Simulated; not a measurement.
# Sb2I6, a composed functional: a self-consistent calculation at fixed positions

Program: an electronic-structure code (development build), plane waves with its own PAW datasets. The cell matches entry 8104286 of the Crystallography Open Database, at 1.002 times its volume per atom.

## Input

Lengths are in Å, energies in eV and positions fractional. Keys for the starting density, mixing and convergence are left out.

```yaml
crystal:
  lattice:
    - [3.74239, 6.48201, 0.0]
    - [-3.74239, 6.48201, 0.0]
    - [0.0, -4.32134, 6.971123]
  atoms:
    - { symbol: Sb, position: [0.182, 0.182, 0.546] }
    - { symbol: Sb, position: [0.818, 0.818, 0.454] }
    - { symbol: I, position: [0.422, 0.0785, 0.2415] }
    - { symbol: I, position: [0.741, 0.422, 0.2415] }
    - { symbol: I, position: [0.0785, 0.741, 0.2415] }
    - { symbol: I, position: [0.578, 0.9215, 0.7585] }
    - { symbol: I, position: [0.259, 0.578, 0.7585] }
    - { symbol: I, position: [0.9215, 0.259, 0.7585] }
kpoints:
  mp_grid: { grid: [2, 2, 2], shift: [0, 0, 0] }
magnetization:
  spin_polarized: false
scf:
  occupations: { method: fermi_dirac }
hamiltonian:
  pseudopotentials: { kind: paw }
  xc:
    exchange: pbe
    correlation: pbe
    exx: { coeff: 0.383, omega: 0.328 }
basis:
  ecutwfc: 420
```

## Result

The hybrid ran on the mesh above. Its free energy and density were then corrected to a 3×3×3 mesh, by adding the change that a PBE run showed between the two meshes.

- Free energy: -58104.4322 eV per cell, -7263.0540 eV per atom (its zero depends on the PAW datasets)
- Valence electrons: 132
- k-points at the start of the run: 4
- Spin: not polarised

Electrons near each atom are the smooth valence density's integral over a sphere (radii in Å: Sb 1.40, I 1.40). The spheres may overlap, only waves up to 11 Å⁻¹ are summed, and the values aren't ionic charges.

| Atom | Electrons |
|---|---|
| Sb 1 | 12.78 |
| Sb 2 | 12.78 |
| I 3 | 15.07 |
| I 4 | 15.07 |
| I 5 | 15.07 |
| I 6 | 15.07 |
| I 7 | 15.07 |
| I 8 | 15.07 |

Long-wave Fourier components of the smooth valence density, as its integral over the cell times exp(-iG·r), in electrons:

| h k l | d, Å | Re | Im |
|---|---|---|---|
| 0 0 1 | 6.971 | -20.3 | 0.00 |
| 0 1 0 | 6.191 | 8.77 | 0.00 |
| 1 0 0 | 6.191 | 8.77 | 0.00 |
| 1 1 -1 | 6.191 | 8.77 | 0.00 |
| 0 1 -1 | 5.509 | -17.6 | 0.00 |
| 1 0 -1 | 5.509 | -17.6 | 0.00 |
| 1 1 0 | 5.509 | -17.6 | 0.00 |
| 0 1 1 | 4.069 | -1.60 | 0.00 |
| 1 0 1 | 4.069 | -1.60 | 0.00 |
| 1 1 -2 | 4.069 | -1.60 | 0.00 |
| 1 2 -1 | 3.742 | -15.2 | 0.00 |
| 1 -1 0 | 3.742 | -15.2 | 0.00 |
| 2 1 -1 | 3.742 | -15.2 | 0.00 |
| 0 1 -2 | 3.514 | 17.6 | 0.00 |

This state isn't known to be the ground state.
